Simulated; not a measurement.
# Pd4Cl8, a composed functional: a self-consistent calculation at fixed positions

Program: an electronic-structure code (development build), plane waves with its own PAW datasets. The cell is strained, with displaced atoms. It was generated, and needn't be a real material.

## Input

Lengths are in Å, energies in eV and positions fractional. Keys for the starting density, mixing and convergence are left out.

```yaml
crystal:
  lattice:
    - [3.863191, 0.062668, -0.005715]
    - [0.109874, 6.639088, -0.065688]
    - [-0.016501, -0.108169, 11.163517]
  atoms:
    - { symbol: Pd, position: [0.018166, 0.252988, 0.999489] }
    - { symbol: Pd, position: [0.000285, 0.76569, 0.996918] }
    - { symbol: Pd, position: [0.49342, 0.008836, 0.500092] }
    - { symbol: Pd, position: [0.512507, 0.505715, 0.492475] }
    - { symbol: Cl, position: [0.169747, 0.989173, 0.133023] }
    - { symbol: Cl, position: [0.171908, 0.499842, 0.127433] }
    - { symbol: Cl, position: [0.335517, 0.251619, 0.630551] }
    - { symbol: Cl, position: [0.325686, 0.750739, 0.627548] }
    - { symbol: Cl, position: [0.692924, 0.251962, 0.376432] }
    - { symbol: Cl, position: [0.676047, 0.741424, 0.371757] }
    - { symbol: Cl, position: [0.829423, 0.007201, 0.867899] }
    - { symbol: Cl, position: [0.807509, 0.49895, 0.869401] }
kpoints:
  mp_grid: { grid: [5, 3, 2], shift: [0.0, 0.5, 0.5] }
magnetization:
  spin_polarized: false
scf:
  occupations: { method: fermi_dirac }
  lower_state_search: "off"
hamiltonian:
  pseudopotentials: { kind: paw }
  xc: { exchange: r2scan, correlation: pbe }
basis:
  ecutwfc: 500
```

## Result

- Free energy: -36617.4993 eV per cell, -3051.4583 eV per atom (its zero depends on the PAW datasets)
- Energy extrapolated to zero smearing: -36617.4978 eV per cell
- Valence electrons: 128
- k-points at the start of the run: 15
- Spin: not polarised

Electrons near each atom are the smooth valence density's integral over a sphere (radii in Å: Pd 1.40, Cl 1.28). The spheres may overlap, only waves up to 11 Å⁻¹ are summed, and the values aren't ionic charges.

| Atom | Electrons |
|---|---|
| Pd 1 | 17.37 |
| Pd 2 | 17.40 |
| Pd 3 | 17.40 |
| Pd 4 | 17.52 |
| Cl 5 | 6.32 |
| Cl 6 | 6.30 |
| Cl 7 | 6.30 |
| Cl 8 | 6.29 |
| Cl 9 | 6.37 |
| Cl 10 | 6.35 |
| Cl 11 | 6.32 |
| Cl 12 | 6.25 |

Long-wave Fourier components of the smooth valence density, as its integral over the cell times exp(-iG·r), in electrons:

| h k l | d, Å | Re | Im |
|---|---|---|---|
| 0 0 1 | 11.162 | -0.38 | -0.16 |
| 0 1 0 | 6.636 | 0.81 | -0.30 |
| 0 1 -1 | 5.753 | 0.85 | -0.61 |
| 0 1 1 | 5.655 | 1.80 | 1.27 |
| 0 0 2 | 5.581 | 59.9 | 2.12 |
| 0 1 -2 | 4.313 | 0.68 | 1.13 |
| 0 1 2 | 4.231 | 0.86 | -2.07 |
| 1 0 0 | 3.862 | 0.04 | -0.41 |
| 0 0 3 | 3.721 | -0.62 | -1.48 |
| 1 0 -1 | 3.652 | 63.1 | -2.22 |
| 1 0 1 | 3.647 | 62.7 | -2.23 |
| 1 1 0 | 3.386 | 0.90 | -1.78 |
| 0 2 0 | 3.318 | 0.11 | 0.67 |
| 1 -1 0 | 3.291 | 2.36 | -2.01 |

This state isn't known to be the ground state.
